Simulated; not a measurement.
# Se4Sb4Br4, r2SCAN: a self-consistent calculation at fixed positions

Program: an electronic-structure code (development build), plane waves with its own PAW datasets. The cell is a known structure type with other elements put in, then strained and with its atoms displaced. It was generated, and needn't be a real material.

## Input

Lengths are in Å, energies in eV and positions fractional. Keys for the starting density, mixing and convergence are left out.

```yaml
crystal:
  lattice:
    - [8.405655, 0.127099, 0.005443]
    - [0.151201, 9.450899, 0.062069]
    - [0.002667, 0.025565, 4.249499]
  atoms:
    - { symbol: Se, position: [0.831925, 0.063337, 0.234761] }
    - { symbol: Se, position: [0.161399, 0.982144, 0.714826] }
    - { symbol: Se, position: [0.332867, 0.462065, 0.213018] }
    - { symbol: Se, position: [0.696209, 0.556534, 0.706402] }
    - { symbol: Sb, position: [0.137494, 0.126391, 0.189846] }
    - { symbol: Sb, position: [0.916064, 0.884639, 0.687142] }
    - { symbol: Sb, position: [0.633756, 0.389989, 0.269583] }
    - { symbol: Sb, position: [0.373891, 0.608577, 0.704507] }
    - { symbol: Br, position: [0.561779, 0.852295, 0.215958] }
    - { symbol: Br, position: [0.499514, 0.159026, 0.742948] }
    - { symbol: Br, position: [0.035738, 0.673647, 0.253104] }
    - { symbol: Br, position: [0.970458, 0.353724, 0.759783] }
kpoints:
  mp_grid: { grid: [2, 2, 4], shift: [0.5, 0.5, 0.0] }
magnetization:
  spin_polarized: false
scf:
  occupations: { method: fermi_dirac }
  lower_state_search: "off"
hamiltonian:
  pseudopotentials: { kind: paw }
  xc: r2scan
basis:
  ecutwfc: 500
```

## Result

- Free energy: -59082.8133 eV per cell, -4923.5678 eV per atom (its zero depends on the PAW datasets)
- Energy extrapolated to zero smearing: -59082.8090 eV per cell
- Valence electrons: 152
- k-points at the start of the run: 8
- Spin: not polarised

Electrons near each atom are the smooth valence density's integral over a sphere (radii in Å: Se 1.40, Sb 1.40, Br 1.40). The spheres may overlap, only waves up to 11 Å⁻¹ are summed, and the values aren't ionic charges.

| Atom | Electrons |
|---|---|
| Se 1 | 14.98 |
| Se 2 | 15.43 |
| Se 3 | 15.15 |
| Se 4 | 15.01 |
| Sb 5 | 13.02 |
| Sb 6 | 13.10 |
| Sb 7 | 12.92 |
| Sb 8 | 12.95 |
| Br 9 | 6.02 |
| Br 10 | 6.01 |
| Br 11 | 6.06 |
| Br 12 | 6.04 |

Long-wave Fourier components of the smooth valence density, as its integral over the cell times exp(-iG·r), in electrons:

| h k l | d, Å | Re | Im |
|---|---|---|---|
| 0 1 0 | 9.447 | -0.70 | -2.95 |
| 1 0 0 | 8.402 | 4.96 | 0.62 |
| 1 1 0 | 6.378 | 40.3 | -1.89 |
| 1 -1 0 | 6.184 | 41.3 | -2.47 |
| 0 2 0 | 4.723 | 42.4 | -8.18 |
| 0 0 1 | 4.249 | -5.78 | -0.70 |
| 2 0 0 | 4.201 | -10.4 | -2.11 |
| 1 2 0 | 4.173 | -9.49 | -2.70 |
| 1 -2 0 | 4.064 | 8.59 | -3.03 |
| 0 1 1 | 3.894 | -23.8 | -7.44 |
| 2 1 0 | 3.884 | -3.29 | -2.37 |
| 0 1 -1 | 3.857 | 27.8 | -9.55 |
| 2 -1 0 | 3.795 | 18.2 | -10.8 |
| 1 0 1 | 3.793 | 2.06 | -1.73 |

This state isn't known to be the ground state.
